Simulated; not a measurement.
# O6Ti2Hg2F, a composed functional: a self-consistent calculation at fixed positions

Program: an electronic-structure code (development build), plane waves with its own PAW datasets. The cell is a crystal's, with a point defect. It was generated, and needn't be a real material.

## Input

Lengths are in Å, energies in eV and positions fractional. Keys for the starting density, mixing and convergence are left out.

```yaml
crystal:
  lattice:
    - [2.664601, 4.579293, 0.03941]
    - [-2.642032, 4.566263, 0.036702]
    - [-2.647271, 1.554793, 4.56088]
  atoms:
    - { symbol: O, position: [0.665949, 0.116488, 0.703889] }
    - { symbol: O, position: [0.228755, 0.966009, 0.722754] }
    - { symbol: O, position: [0.815363, 0.508725, 0.724065] }
    - { symbol: O, position: [0.741009, 0.070482, 0.273535] }
    - { symbol: O, position: [0.350521, 0.918461, 0.25668] }
    - { symbol: O, position: [0.149273, 0.494687, 0.265898] }
    - { symbol: Ti, position: [0.018166, 0.997555, 0.988525] }
    - { symbol: Ti, position: [0.507443, 0.95449, 0.511832] }
    - { symbol: Hg, position: [0.212578, 0.543968, 0.753265] }
    - { symbol: Hg, position: [0.773724, 0.486767, 0.263552] }
    - { symbol: F, position: [0.957124, 0.597913, 0.397887] }
kpoints:
  mp_grid: { grid: [4, 5, 4], shift: [0.0, 0.0, 0.0] }
magnetization:
  spin_polarized: false
scf:
  occupations: { method: tetrahedron }
  lower_state_search: "off"
hamiltonian:
  pseudopotentials: { kind: paw }
  xc: { exchange: { b88: 0.31, pbe: 0.69 }, correlation: vwn5 }
basis:
  ecutwfc: 420
```

## Result

- Free energy: -37150.7051 eV per cell, -3377.3368 eV per atom (its zero depends on the PAW datasets)
- Valence electrons: 107
- k-points at the start of the run: 42
- Spin: not polarised

Electrons near each atom are the smooth valence density's integral over a sphere (radii in Å: O 0.95, Ti 1.40, Hg 1.40, F 0.96). The spheres may overlap, only waves up to 11 Å⁻¹ are summed, and the values aren't ionic charges.

| Atom | Electrons |
|---|---|
| O 1 | 5.68 |
| O 2 | 5.85 |
| O 3 | 5.90 |
| O 4 | 5.77 |
| O 5 | 5.83 |
| O 6 | 6.15 |
| Ti 7 | 11.76 |
| Ti 8 | 12.94 |
| Hg 9 | 18.66 |
| Hg 10 | 19.60 |
| F 11 | 7.45 |

Long-wave Fourier components of the smooth valence density, as its integral over the cell times exp(-iG·r), in electrons:

| h k l | d, Å | Re | Im |
|---|---|---|---|
| 0 0 1 | 4.549 | -10.7 | -2.30 |
| 1 0 0 | 4.371 | 11.4 | 2.35 |
| 0 1 1 | 4.352 | 2.20 | 0.15 |
| 1 1 0 | 4.314 | -7.10 | -1.71 |
| 1 1 1 | 3.828 | 0.71 | 7.40 |
| 1 0 -1 | 3.798 | -10.4 | -3.95 |
| 0 1 0 | 3.790 | -9.06 | 6.65 |
| 1 0 1 | 2.752 | 27.4 | -5.85 |
| 0 1 2 | 2.746 | 25.3 | -5.64 |
| 1 1 -1 | 2.713 | 31.8 | -5.59 |
| 1 -1 -1 | 2.653 | 28.4 | -0.06 |
| 2 1 0 | 2.649 | 19.1 | 1.62 |
| 1 2 1 | 2.638 | 20.5 | -0.57 |
| 1 1 2 | 2.361 | -1.62 | -3.39 |

This state isn't known to be the ground state.
